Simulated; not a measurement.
# Ag2EuSi2, r2SCAN: a self-consistent calculation at fixed positions

Program: an electronic-structure code (development build), plane waves with its own PAW datasets. The cell is strained, with displaced atoms. It was generated, and needn't be a real material.

## Input

Lengths are in Å, energies in eV and positions fractional. Keys for the starting density, mixing and convergence are left out.

```yaml
crystal:
  lattice:
    - [-0.049805, 4.012092, 0.02698]
    - [4.150497, -0.049805, -0.057705]
    - [2.127424, 1.945105, -5.349319]
  atoms:
    - { symbol: Ag, position: [0.831179, 0.205639, 0.464718] }
    - { symbol: Ag, position: [0.191287, 0.786252, 0.506222] }
    - { symbol: Eu, position: [0.003954, 0.977692, 0.956123] }
    - { symbol: Si, position: [0.386904, 0.306262, 0.2979] }
    - { symbol: Si, position: [0.620279, 0.622189, 0.723435] }
kpoints:
  mp_grid: { grid: [5, 5, 4], shift: [0.0, 0.0, 0.0] }
magnetization:
  spin_polarized: false
scf:
  occupations: { method: fermi_dirac, width: 0.0573 }
  lower_state_search: standard
hamiltonian:
  pseudopotentials: { kind: paw }
  xc: r2scan
basis:
  ecutwfc: 500
```

## Result

- Free energy: -25255.7241 eV per cell, -5051.1448 eV per atom (its zero depends on the PAW datasets)
- Energy extrapolated to zero smearing: -25255.6984 eV per cell
- Valence electrons: 63
- k-points at the start of the run: 51
- Spin: not polarised

Electrons near each atom are the smooth valence density's integral over a sphere (radii in Å: Ag 1.40, Eu 1.40, Si 1.40). The spheres may overlap, only waves up to 11 Å⁻¹ are summed, and the values aren't ionic charges.

| Atom | Electrons |
|---|---|
| Ag 1 | 18.98 |
| Ag 2 | 19.02 |
| Eu 3 | 14.72 |
| Si 4 | 4.43 |
| Si 5 | 3.80 |

Long-wave Fourier components of the smooth valence density, as the integral over the cell of the density times exp(-iG·r), in electrons:

| h k l | d, Å | Re | Im |
|---|---|---|---|
| 0 0 1 | 5.332 | -20.5 | 0.86 |
| 0 1 1 | 3.903 | -2.89 | 3.06 |
| 0 1 0 | 3.830 | 16.8 | 1.34 |
| 1 0 0 | 3.770 | 21.0 | -1.09 |
| 1 0 1 | 3.738 | 0.51 | 2.81 |
| 1 -1 0 | 2.919 | -7.84 | -0.20 |
| 1 1 1 | 2.849 | -14.0 | 2.62 |
| 0 1 2 | 2.737 | 19.5 | 8.12 |
| 1 0 -1 | 2.678 | -2.89 | -0.47 |
| 0 0 2 | 2.666 | 27.6 | 8.74 |
| 0 1 -1 | 2.663 | 6.91 | -0.56 |
| 1 0 2 | 2.643 | 12.7 | 4.47 |
| 1 -1 -1 | 2.592 | 22.4 | -6.36 |
| 1 -1 1 | 2.529 | 25.9 | 1.01 |

This state isn't known to be the ground state. Spin polarisation was switched off, and a magnetic state may lie much lower.
